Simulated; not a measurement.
# PbTiO3, HSE06: a self-consistent calculation at fixed positions

Program: an electronic-structure code (development build), plane waves with its own PAW datasets. The cell matches entry 9011190 of the Crystallography Open Database, at 1.017 times its volume per atom.

## Input

Lengths are in Å, energies in eV and positions fractional. Keys for the starting density, mixing and convergence are left out.

```yaml
crystal:
  lattice:
    - [3.91649661, 0.0, 0.0]
    - [0.0, 3.91649661, 0.0]
    - [0.0, 0.0, 4.19401987]
  atoms:
    - { symbol: Pb, position: [0.0, 0.0, 0.0], spin: 0.0 }
    - { symbol: Ti, position: [0.5, 0.5, 0.54], spin: 1.0 }
    - { symbol: O, position: [0.5, 0.5, 0.118], spin: 0.0 }
    - { symbol: O, position: [0.5, 0.0, 0.621], spin: 0.0 }
    - { symbol: O, position: [0.0, 0.5, 0.621], spin: 0.0 }
kpoints:
  mp_grid: { grid: [3, 3, 3], shift: [0, 0, 0] }
magnetization:
  spin_polarized: true
scf:
  occupations: { method: fermi_dirac }
hamiltonian:
  pseudopotentials: { kind: paw }
  xc: hse06
basis:
  ecutwfc: 420
```

## Result

The hybrid ran on the mesh above. Its free energy and density were then corrected to a 5×5×4 mesh, by adding the change that a PBE run showed between the two meshes.

- Free energy: -16114.8981 eV per cell, -3222.9796 eV per atom (its zero depends on the PAW datasets)
- Valence electrons: 44
- k-points at the start of the run: 6
- Spin: collinear, with every site's spin moment under 0.01 μB

Electrons near each atom are the smooth valence density's integral over a sphere (radii in Å: Pb 1.40, Ti 1.40, O 0.95). The spheres may overlap, only waves up to 11 Å⁻¹ are summed, and the values aren't ionic charges.

| Atom | Electrons |
|---|---|
| Pb 1 | 11.80 |
| Ti 2 | 11.89 |
| O 3 | 5.73 |
| O 4 | 5.74 |
| O 5 | 5.74 |

Long-wave Fourier components of the smooth valence density, as its integral over the cell times exp(-iG·r), in electrons:

| h k l | d, Å | Re | Im |
|---|---|---|---|
| 0 0 1 | 4.194 | -2.56 | 5.81 |
| 0 1 0 | 3.917 | -4.29 | 0.00 |
| 1 0 0 | 3.917 | -4.29 | 0.00 |
| 0 1 1 | 2.862 | 10.5 | 1.26 |
| 0 1 -1 | 2.862 | 10.5 | -1.26 |
| 1 0 1 | 2.862 | 10.5 | 1.26 |
| 1 0 -1 | 2.862 | 10.5 | -1.26 |
| 1 1 0 | 2.769 | 9.18 | 0.00 |
| 1 -1 0 | 2.769 | 9.18 | 0.00 |
| 1 1 1 | 2.311 | 7.97 | -6.16 |
| 1 1 -1 | 2.311 | 7.97 | 6.16 |
| 1 -1 1 | 2.311 | 7.97 | -6.16 |
| 1 -1 -1 | 2.311 | 7.97 | 6.16 |
| 0 0 2 | 2.097 | 9.64 | -12.2 |

This state isn't known to be the ground state. A hybrid can settle in a wrong state on a partly filled d or f shell, so these values are doubtful.
